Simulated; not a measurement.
# Ba2Ag3Ge4, r2SCAN: a self-consistent calculation at fixed positions

Program: an electronic-structure code (development build), plane waves with its own PAW datasets. The cell is a crystal's, with a point defect. It was generated, and needn't be a real material.

## Input

Lengths are in Å, energies in eV and positions fractional. Keys for the starting density, mixing and convergence are left out.

```yaml
crystal:
  lattice:
    - [-2.305206, 6.867447, 5.475182]
    - [4.688438, 0.064051, -0.048366]
    - [2.433309, 2.297181, -5.431106]
  atoms:
    - { symbol: Ba, position: [0.018277, 0.014194, 0.996062] }
    - { symbol: Ba, position: [0.498022, 0.991437, 0.516044] }
    - { symbol: Ag, position: [0.364352, 0.2747, 0.863138] }
    - { symbol: Ag, position: [0.889304, 0.263889, 0.367545] }
    - { symbol: Ag, position: [0.162718, 0.768734, 0.64751] }
    - { symbol: Ge, position: [0.182407, 0.361859, 0.434247] }
    - { symbol: Ge, position: [0.667502, 0.403818, 0.921248] }
    - { symbol: Ge, position: [0.321266, 0.608638, 0.095821] }
    - { symbol: Ge, position: [0.815526, 0.654406, 0.561095] }
kpoints:
  mp_grid: { grid: [2, 4, 3], shift: [0.5, 0.5, 0.5] }
magnetization:
  spin_polarized: false
scf:
  occupations: { method: fermi_dirac }
  lower_state_search: "off"
hamiltonian:
  pseudopotentials: { kind: paw }
  xc: r2scan
basis:
  ecutwfc: 500
```

## Result

- Free energy: -51954.4178 eV per cell, -5772.7131 eV per atom (its zero depends on the PAW datasets)
- Energy extrapolated to zero smearing: -51954.3669 eV per cell
- Valence electrons: 133
- k-points at the start of the run: 12
- Spin: not polarised

Electrons near each atom are the smooth valence density's integral over a sphere (radii in Å: Ba 1.40, Ag 1.40, Ge 1.40). The spheres may overlap, only waves up to 11 Å⁻¹ are summed, and the values aren't ionic charges.

| Atom | Electrons |
|---|---|
| Ba 1 | 7.35 |
| Ba 2 | 7.38 |
| Ag 3 | 18.18 |
| Ag 4 | 18.13 |
| Ag 5 | 18.16 |
| Ge 6 | 13.05 |
| Ge 7 | 12.72 |
| Ge 8 | 12.87 |
| Ge 9 | 12.72 |

Long-wave Fourier components of the smooth valence density, as its integral over the cell times exp(-iG·r), in electrons:

| h k l | d, Å | Re | Im |
|---|---|---|---|
| 1 0 0 | 8.469 | 9.71 | -18.7 |
| 0 0 1 | 5.644 | -12.1 | 13.1 |
| 1 0 -1 | 5.417 | -34.9 | 3.92 |
| 1 -1 -1 | 4.335 | -20.4 | -17.9 |
| 0 1 0 | 4.269 | -23.0 | -13.9 |
| 2 0 0 | 4.234 | -23.6 | 14.4 |
| 1 0 1 | 4.204 | -18.0 | -17.1 |
| 0 1 1 | 4.153 | -16.2 | -7.52 |
| 1 -1 0 | 4.036 | -2.50 | -6.15 |
| 2 0 -1 | 3.933 | -9.30 | 12.1 |
| 1 1 0 | 3.621 | 10.3 | 4.75 |
| 2 -1 -1 | 3.619 | 10.1 | 5.34 |
| 1 1 1 | 3.322 | 9.46 | 5.80 |
| 2 -1 0 | 3.231 | 8.10 | 4.82 |

This state isn't known to be the ground state.
